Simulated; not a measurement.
# Se4Ga4, PBE: a self-consistent calculation at fixed positions

Program: an electronic-structure code (development build), plane waves with its own PAW datasets. The cell is strained, with displaced atoms. It was generated, and needn't be a real material.

## Input

Lengths are in Å, energies in eV and positions fractional. Keys for the starting density, mixing and convergence are left out.

```yaml
crystal:
  lattice:
    - [1.85164, 3.247761, 0.011489]
    - [-1.752963, 3.19079, -0.041156]
    - [0.2239, -0.072847, 16.141693]
  atoms:
    - { symbol: Se, position: [0.676128, 0.71301, 0.13577] }
    - { symbol: Se, position: [0.748884, 0.555387, 0.83648] }
    - { symbol: Ga, position: [0.349818, 0.299118, 0.430836] }
    - { symbol: Ga, position: [0.370947, 0.337164, 0.567124] }
    - { symbol: Ga, position: [0.95189, 0.008478, 0.082701] }
    - { symbol: Ga, position: [0.014967, 0.996963, 0.927295] }
    - { symbol: Se, position: [0.932658, 0.961563, 0.35388] }
    - { symbol: Se, position: [0.010759, 0.949583, 0.64175] }
kpoints:
  mp_grid: { grid: [6, 6, 2], shift: [0.0, 0.5, 0.5] }
magnetization:
  spin_polarized: false
scf:
  occupations: { method: cold, width: 0.1497 }
  lower_state_search: "off"
hamiltonian:
  pseudopotentials: { kind: paw }
  xc: pbe
basis:
  ecutwfc: 420
```

## Result

- Free energy: -37010.1077 eV per cell, -4626.2635 eV per atom (its zero depends on the PAW datasets)
- Energy extrapolated to zero smearing: -37010.1073 eV per cell
- Valence electrons: 116
- k-points at the start of the run: 36
- Spin: not polarised

Electrons near each atom are the smooth valence density's integral over a sphere (radii in Å: Se 1.40, Ga 1.40). The spheres may overlap, only waves up to 11 Å⁻¹ are summed, and the values aren't ionic charges.

| Atom | Electrons |
|---|---|
| Se 1 | 15.47 |
| Se 2 | 15.02 |
| Ga 3 | 12.43 |
| Ga 4 | 12.44 |
| Ga 5 | 12.65 |
| Ga 6 | 12.05 |
| Se 7 | 15.18 |
| Se 8 | 15.17 |

Long-wave Fourier components of the smooth valence density, as its integral over the cell times exp(-iG·r), in electrons:

| h k l | d, Å | Re | Im |
|---|---|---|---|
| 0 0 1 | 16.136 | -1.66 | 0.53 |
| 0 0 2 | 8.068 | 13.4 | -2.31 |
| 0 0 3 | 5.379 | -4.21 | -6.07 |
| 0 0 4 | 4.034 | -52.5 | -7.49 |
| 0 0 5 | 3.227 | 0.07 | 2.64 |
| 1 1 0 | 3.218 | 17.9 | 10.1 |
| 1 0 0 | 3.186 | 22.9 | 12.9 |
| 1 1 -1 | 3.162 | -4.34 | -35.7 |
| 1 1 1 | 3.150 | 11.4 | -24.3 |
| 1 0 1 | 3.138 | 13.8 | 28.4 |
| 1 0 -1 | 3.114 | 6.52 | 21.0 |
| 0 1 0 | 3.102 | 19.3 | 3.83 |
| 0 1 -1 | 3.063 | -0.68 | 28.8 |
| 0 1 1 | 3.030 | 6.38 | 11.5 |

This state isn't known to be the ground state.
